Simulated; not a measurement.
# Co2Fe4O8, revPBE +U: a self-consistent calculation at fixed positions

Program: an electronic-structure code (development build), plane waves with its own PAW datasets. The cell is a known structure type with other elements put in, at an estimated volume. It was generated, and needn't be a real material.

## Input

Lengths are in Å, energies in eV and positions fractional. Keys for the starting density, mixing and convergence are left out.

```yaml
crystal:
  lattice:
    - [0.0, 4.06391617, 4.06391617]
    - [4.06391617, 0.0, 4.06391617]
    - [4.06391617, 4.06391617, 0.0]
  atoms:
    - { symbol: Co, position: [0.125, 0.125, 0.125] }
    - { symbol: Co, position: [0.875, 0.875, 0.875] }
    - { symbol: Fe, position: [0.5, 0.5, 0.5] }
    - { symbol: Fe, position: [0.0, 0.5, 0.5] }
    - { symbol: Fe, position: [0.5, 0.5, 0.0] }
    - { symbol: Fe, position: [0.5, 0.0, 0.5] }
    - { symbol: O, position: [0.2607, 0.2607, 0.2607] }
    - { symbol: O, position: [0.2821, 0.7393, 0.7393] }
    - { symbol: O, position: [0.2607, 0.2607, 0.7179] }
    - { symbol: O, position: [0.7393, 0.2821, 0.7393] }
    - { symbol: O, position: [0.7179, 0.2607, 0.2607] }
    - { symbol: O, position: [0.7393, 0.7393, 0.7393] }
    - { symbol: O, position: [0.2607, 0.7179, 0.2607] }
    - { symbol: O, position: [0.7393, 0.7393, 0.2821] }
kpoints:
  mp_grid: { grid: [4, 4, 4], shift: [0.0, 0.0, 0.0] }
magnetization:
  spin_polarized: false
scf:
  occupations: { method: fermi_dirac, width: 0.1452 }
  lower_state_search: "off"
hamiltonian:
  pseudopotentials: { kind: paw }
  xc: revpbe
  hubbard:
    projectors: all-electron-ortho-atomic
    sites:
      - { species: Co, l: d, u_eff: 3.81 }
      - { species: Fe, l: d, u_eff: 5.51 }
basis:
  ecutwfc: 420
```

## Result

- Free energy: -32717.2359 eV per cell, -2336.9454 eV per atom (its zero depends on the PAW datasets)
- Energy extrapolated to zero smearing: -32716.8986 eV per cell
- Valence electrons: 146
- k-points at the start of the run: 8
- Spin: not polarised

Electrons near each atom are the smooth valence density's integral over a sphere (radii in Å: Co 1.39, Fe 1.40, O 0.95). The spheres may overlap, only waves up to 11 Å⁻¹ are summed, and the values aren't ionic charges.

| Atom | Electrons |
|---|---|
| Co 1 | 17.02 |
| Co 2 | 17.02 |
| Fe 3 | 16.66 |
| Fe 4 | 16.66 |
| Fe 5 | 16.66 |
| Fe 6 | 16.66 |
| O 7 | 5.73 |
| O 8 | 5.73 |
| O 9 | 5.73 |
| O 10 | 5.73 |
| O 11 | 5.73 |
| O 12 | 5.73 |
| O 13 | 5.73 |
| O 14 | 5.73 |

Eigenvalues of the Hubbard occupation matrices (for one spin):

- Co 1 3d: 0.57 0.57 0.57 0.99 0.99
- Co 2 3d: 0.57 0.57 0.57 0.99 0.99
- Fe 3 3d: 0.22 0.22 0.90 0.95 0.95
- Fe 4 3d: 0.22 0.22 0.90 0.95 0.95
- Fe 5 3d: 0.22 0.22 0.90 0.95 0.95
- Fe 6 3d: 0.22 0.22 0.90 0.95 0.95

Long-wave Fourier components of the smooth valence density, as its integral over the cell times exp(-iG·r), in electrons:

| h k l | d, Å | Re | Im |
|---|---|---|---|
| 0 0 1 | 4.693 | -10.9 | 0.00 |
| 0 1 0 | 4.693 | -10.9 | 0.00 |
| 1 0 0 | 4.693 | -10.9 | 0.00 |
| 1 1 1 | 4.693 | 10.9 | 0.00 |
| 0 1 -1 | 2.874 | 24.9 | 0.00 |
| 1 0 -1 | 2.874 | 24.9 | 0.00 |
| 1 1 2 | 2.874 | -24.9 | 0.00 |
| 1 2 1 | 2.874 | -24.9 | 0.00 |
| 1 -1 0 | 2.874 | 24.9 | 0.00 |
| 2 1 1 | 2.874 | -24.9 | 0.00 |
| 0 1 2 | 2.451 | -34.8 | 0.00 |
| 0 2 1 | 2.451 | -34.8 | 0.00 |
| 1 0 2 | 2.451 | -34.8 | 0.00 |
| 1 -1 1 | 2.451 | 34.8 | 0.00 |

This state isn't known to be the ground state.
